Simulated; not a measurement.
# YIr2Si2, PBE: a self-consistent calculation at fixed positions

Program: an electronic-structure code (development build), plane waves with its own PAW datasets. The cell is a known structure type with other elements put in, at an estimated volume. It was generated, and needn't be a real material.

## Input

Lengths are in Å, energies in eV and positions fractional. Keys for the starting density, mixing and convergence are left out.

```yaml
crystal:
  lattice:
    - [0.0, 3.999893, 0.0]
    - [3.999893, 0.0, 0.0]
    - [1.999946, 1.999946, -4.974966]
  atoms:
    - { symbol: "Y", position: [0.0, 0.0, 0.0] }
    - { symbol: Ir, position: [0.75, 0.25, 0.5] }
    - { symbol: Ir, position: [0.25, 0.75, 0.5] }
    - { symbol: Si, position: [0.3758, 0.3758, 0.2484] }
    - { symbol: Si, position: [0.6242, 0.6242, 0.7516] }
kpoints:
  mp_grid: { grid: [5, 5, 4], shift: [0.0, 0.0, 0.5] }
magnetization:
  spin_polarized: false
scf:
  occupations: { method: fermi_dirac, width: 0.0151 }
  lower_state_search: "off"
hamiltonian:
  pseudopotentials: { kind: paw }
  xc: pbe
basis:
  ecutwfc: 420
```

## Result

- Free energy: -28996.1865 eV per cell, -5799.2373 eV per atom (its zero depends on the PAW datasets)
- Energy extrapolated to zero smearing: -28996.1856 eV per cell
- Valence electrons: 53
- k-points at the start of the run: 30
- Spin: not polarised

Electrons near each atom are the smooth valence density's integral over a sphere (radii in Å: Y 1.40, Ir 1.40, Si 1.40). The spheres may overlap, only waves up to 11 Å⁻¹ are summed, and the values aren't ionic charges.

| Atom | Electrons |
|---|---|
| Y 1 | 8.92 |
| Ir 2 | 16.42 |
| Ir 3 | 16.42 |
| Si 4 | 4.23 |
| Si 5 | 4.23 |

Long-wave Fourier components of the smooth valence density, as its integral over the cell times exp(-iG·r), in electrons:

| h k l | d, Å | Re | Im |
|---|---|---|---|
| 0 0 1 | 4.975 | -19.6 | 0.00 |
| 0 1 0 | 3.711 | 4.03 | 0.00 |
| 0 1 1 | 3.711 | 4.03 | 0.00 |
| 1 0 0 | 3.711 | 4.03 | 0.00 |
| 1 0 1 | 3.711 | 4.03 | 0.00 |
| 1 1 1 | 2.828 | -12.1 | 0.00 |
| 1 -1 0 | 2.828 | -12.1 | 0.00 |
| 0 1 -1 | 2.553 | 5.12 | 0.00 |
| 1 0 -1 | 2.553 | 5.12 | 0.00 |
| 0 1 2 | 2.553 | 5.12 | 0.00 |
| 1 0 2 | 2.553 | 5.12 | 0.00 |
| 0 0 2 | 2.487 | 18.8 | 0.00 |
| 1 -1 1 | 2.459 | 19.8 | 0.00 |
| 1 -1 -1 | 2.459 | 19.8 | 0.00 |

This state isn't known to be the ground state.
